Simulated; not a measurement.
# Ru2LiO6Au3, PBE: a self-consistent calculation at fixed positions

Program: an electronic-structure code (development build), plane waves with its own PAW datasets. The cell is a known structure type with other elements put in, at an estimated volume. It was generated, and needn't be a real material.

## Input

Lengths are in Å, energies in eV and positions fractional. Keys for the starting density, mixing and convergence are left out.

```yaml
crystal:
  lattice:
    - [2.624409, 4.542268, 0.0]
    - [2.624409, -4.542268, 0.0]
    - [1.786665, 0.0, -6.204273]
  atoms:
    - { symbol: Ru, position: [0.3339, 0.6661, 0.0] }
    - { symbol: Ru, position: [0.6661, 0.3339, 0.0] }
    - { symbol: Li, position: [0.0, 0.0, 0.0] }
    - { symbol: O, position: [0.405, 0.405, 0.81] }
    - { symbol: O, position: [0.595, 0.595, 0.19] }
    - { symbol: O, position: [0.727, 0.063, 0.834] }
    - { symbol: O, position: [0.937, 0.273, 0.166] }
    - { symbol: O, position: [0.273, 0.937, 0.166] }
    - { symbol: O, position: [0.063, 0.727, 0.834] }
    - { symbol: Au, position: [0.832, 0.168, 0.5] }
    - { symbol: Au, position: [0.168, 0.832, 0.5] }
    - { symbol: Au, position: [0.5, 0.5, 0.5] }
kpoints:
  mp_grid: { grid: [4, 4, 3], shift: [0.5, 0.5, 0.0] }
magnetization:
  spin_polarized: false
scf:
  occupations: { method: fermi_dirac }
  lower_state_search: "off"
hamiltonian:
  pseudopotentials: { kind: paw }
  xc: pbe
basis:
  ecutwfc: 420
```

## Result

- Free energy: -54808.2594 eV per cell, -4567.3550 eV per atom (its zero depends on the PAW datasets)
- Energy extrapolated to zero smearing: -54808.0746 eV per cell
- Valence electrons: 128
- k-points at the start of the run: 16
- Spin: not polarised

Electrons near each atom are the smooth valence density's integral over a sphere (radii in Å: Ru 1.40, Li 1.40, O 0.95, Au 1.40). The spheres may overlap, only waves up to 11 Å⁻¹ are summed, and the values aren't ionic charges.

| Atom | Electrons |
|---|---|
| Ru 1 | 15.42 |
| Ru 2 | 15.42 |
| Li 3 | 3.60 |
| O 4 | 5.70 |
| O 5 | 5.70 |
| O 6 | 5.68 |
| O 7 | 5.68 |
| O 8 | 5.68 |
| O 9 | 5.68 |
| Au 10 | 17.86 |
| Au 11 | 17.86 |
| Au 12 | 18.16 |

Long-wave Fourier components of the smooth valence density, as its integral over the cell times exp(-iG·r), in electrons:

| h k l | d, Å | Re | Im |
|---|---|---|---|
| 0 0 1 | 6.204 | -4.48 | 0.00 |
| 1 -1 0 | 4.542 | -10.7 | 0.00 |
| 0 1 0 | 4.410 | -10.7 | 0.00 |
| 1 0 0 | 4.410 | -10.7 | 0.00 |
| 0 1 1 | 4.092 | -8.55 | 0.00 |
| 1 0 1 | 4.092 | -8.55 | 0.00 |
| 1 -1 1 | 3.665 | -9.84 | 0.00 |
| 1 -1 -1 | 3.665 | -9.84 | 0.00 |
| 0 1 -1 | 3.243 | -7.25 | 0.00 |
| 1 0 -1 | 3.243 | -7.25 | 0.00 |
| 0 0 2 | 3.102 | 42.3 | 0.00 |
| 0 1 2 | 2.887 | -6.85 | 0.00 |
| 1 0 2 | 2.887 | -6.85 | 0.00 |
| 1 1 1 | 2.601 | -28.9 | 0.00 |

This state isn't known to be the ground state.
